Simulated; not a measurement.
# BiC3N3F2, r2SCAN: a self-consistent calculation at fixed positions

Program: an electronic-structure code (development build), plane waves with its own PAW datasets. The system is an isolated atom, molecule or cluster in a periodic box.

## Input

Lengths are in Å, energies in eV and positions fractional. Keys for the starting density, mixing and convergence are left out.

```yaml
crystal:
  lattice:
    - [14.164832, 0.0, 0.0]
    - [0.0, 13.822916, 0.0]
    - [0.0, 0.0, 12.544967]
  atoms:
    - { symbol: Bi, position: [0.515353037, 0.446292058, 0.499605864] }
    - { symbol: C, position: [0.382541912, 0.380619888, 0.468227715] }
    - { symbol: "N", position: [0.31382238, 0.350199893, 0.446111274] }
    - { symbol: C, position: [0.623251287, 0.36928481, 0.542642881] }
    - { symbol: "N", position: [0.68617762, 0.321584924, 0.574663014] }
    - { symbol: C, position: [0.526063503, 0.598610569, 0.488524409] }
    - { symbol: "N", position: [0.535561424, 0.678415076, 0.4766681] }
    - { symbol: F, position: [0.471236962, 0.465030028, 0.645655399] }
    - { symbol: F, position: [0.546835245, 0.432203652, 0.354344601] }
kpoints:
  mp_grid: { grid: [1, 1, 1], shift: [0.0, 0.0, 0.0] }
magnetization:
  spin_polarized: false
scf:
  occupations: { method: gaussian, width: 0.0428 }
  lower_state_search: "off"
hamiltonian:
  pseudopotentials: { kind: paw }
  xc: r2scan
basis:
  ecutwfc: 500
```

## Result

- Free energy: -15929.8634 eV per cell, -1769.9848 eV per atom (its zero depends on the PAW datasets)
- Energy extrapolated to zero smearing: -15929.8634 eV per cell
- Valence electrons: 56
- k-points at the start of the run: 1
- Spin: not polarised

Electrons near each atom are the smooth valence density's integral over a sphere (radii in Å: Bi 1.40, C 1.06, N 1.02, F 0.96). The spheres may overlap, only waves up to 11 Å⁻¹ are summed, and the values aren't ionic charges.

| Atom | Electrons |
|---|---|
| Bi 1 | 13.58 |
| C 2 | 4.92 |
| N 3 | 5.37 |
| C 4 | 4.75 |
| N 5 | 5.11 |
| C 6 | 4.83 |
| N 7 | 5.30 |
| F 8 | 6.75 |
| F 9 | 6.79 |

Long-wave Fourier components of the smooth valence density, as its integral over the cell times exp(-iG·r), in electrons:

| h k l | d, Å | Re | Im |
|---|---|---|---|
| 1 0 0 | 14.165 | -45.8 | 3.89 |
| 0 1 0 | 13.823 | -42.3 | -16.3 |
| 0 0 1 | 12.545 | -47.7 | -0.20 |
| 1 1 0 | 9.893 | 36.5 | 7.26 |
| 1 -1 0 | 9.893 | 36.1 | -11.3 |
| 1 0 1 | 9.391 | 36.7 | -2.74 |
| 1 0 -1 | 9.391 | 40.5 | -3.64 |
| 0 1 1 | 9.290 | 35.9 | 13.3 |
| 0 1 -1 | 9.290 | 34.7 | 13.2 |
| 1 1 1 | 7.768 | -29.9 | -2.24 |
| 1 1 -1 | 7.768 | -29.6 | -8.59 |
| 1 -1 1 | 7.768 | -30.1 | 5.54 |
| 1 -1 -1 | 7.768 | -30.4 | 11.7 |
| 2 0 0 | 7.082 | 25.9 | -6.97 |

This state isn't known to be the ground state.
